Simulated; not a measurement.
# Al2Se8Br2, a composed functional: a self-consistent calculation at fixed positions

Program: an electronic-structure code (development build), plane waves with its own PAW datasets. The cell is a known structure type with other elements put in, at an estimated volume. It was generated, and needn't be a real material.

## Input

Lengths are in Å, energies in eV and positions fractional. Keys for the starting density, mixing and convergence are left out.

```yaml
crystal:
  lattice:
    - [6.183915, 0.0, 0.0]
    - [0.0, 6.250053, 0.0]
    - [0.0, 0.0, 9.975834]
  atoms:
    - { symbol: Al, position: [0.5, 0.0, 0.5] }
    - { symbol: Se, position: [0.2, 0.26, 0.125] }
    - { symbol: Se, position: [0.8, 0.74, 0.125] }
    - { symbol: Se, position: [0.2, 0.74, 0.875] }
    - { symbol: Se, position: [0.8, 0.26, 0.875] }
    - { symbol: Al, position: [0.0, 0.0, 0.0] }
    - { symbol: Se, position: [0.74, 0.8, 0.63] }
    - { symbol: Se, position: [0.26, 0.2, 0.63] }
    - { symbol: Se, position: [0.74, 0.2, 0.37] }
    - { symbol: Se, position: [0.26, 0.8, 0.37] }
    - { symbol: Br, position: [0.0, 0.5, 0.0] }
    - { symbol: Br, position: [0.0, 0.0, 0.5] }
kpoints:
  mp_grid: { grid: [3, 3, 2], shift: [0.5, 0.5, 0.5] }
magnetization:
  spin_polarized: false
scf:
  occupations: { method: fermi_dirac }
  lower_state_search: "off"
hamiltonian:
  pseudopotentials: { kind: paw }
  xc: { exchange: b88, correlation: lda }
basis:
  ecutwfc: 420
```

## Result

- Free energy: -50919.3545 eV per cell, -4243.2795 eV per atom (its zero depends on the PAW datasets)
- Energy extrapolated to zero smearing: -50919.3285 eV per cell
- Valence electrons: 148
- k-points at the start of the run: 4
- Spin: not polarised

Electrons near each atom are the smooth valence density's integral over a sphere (radii in Å: Al 1.40, Se 1.40, Br 1.40). The spheres may overlap, only waves up to 11 Å⁻¹ are summed, and the values aren't ionic charges.

| Atom | Electrons |
|---|---|
| Al 1 | 2.54 |
| Se 2 | 15.11 |
| Se 3 | 15.11 |
| Se 4 | 15.11 |
| Se 5 | 15.11 |
| Al 6 | 2.33 |
| Se 7 | 15.04 |
| Se 8 | 15.04 |
| Se 9 | 15.04 |
| Se 10 | 15.04 |
| Br 11 | 6.45 |
| Br 12 | 6.23 |

Long-wave Fourier components of the smooth valence density, as its integral over the cell times exp(-iG·r), in electrons:

| h k l | d, Å | Re | Im |
|---|---|---|---|
| 0 0 1 | 9.976 | 1.37 | 0.00 |
| 0 1 0 | 6.250 | 18.2 | 0.00 |
| 1 0 0 | 6.184 | 25.1 | 0.00 |
| 0 1 1 | 5.296 | -24.2 | 0.00 |
| 0 1 -1 | 5.296 | -24.2 | 0.00 |
| 1 0 1 | 5.256 | 17.8 | 0.00 |
| 1 0 -1 | 5.256 | 17.8 | 0.00 |
| 0 0 2 | 4.988 | 9.45 | 0.00 |
| 1 1 0 | 4.396 | -2.09 | 0.00 |
| 1 -1 0 | 4.396 | -2.09 | 0.00 |
| 1 1 1 | 4.023 | -5.63 | -1.05 |
| 1 1 -1 | 4.023 | -5.63 | 1.05 |
| 1 -1 1 | 4.023 | -5.63 | 1.05 |
| 1 -1 -1 | 4.023 | -5.63 | -1.05 |

This state isn't known to be the ground state.
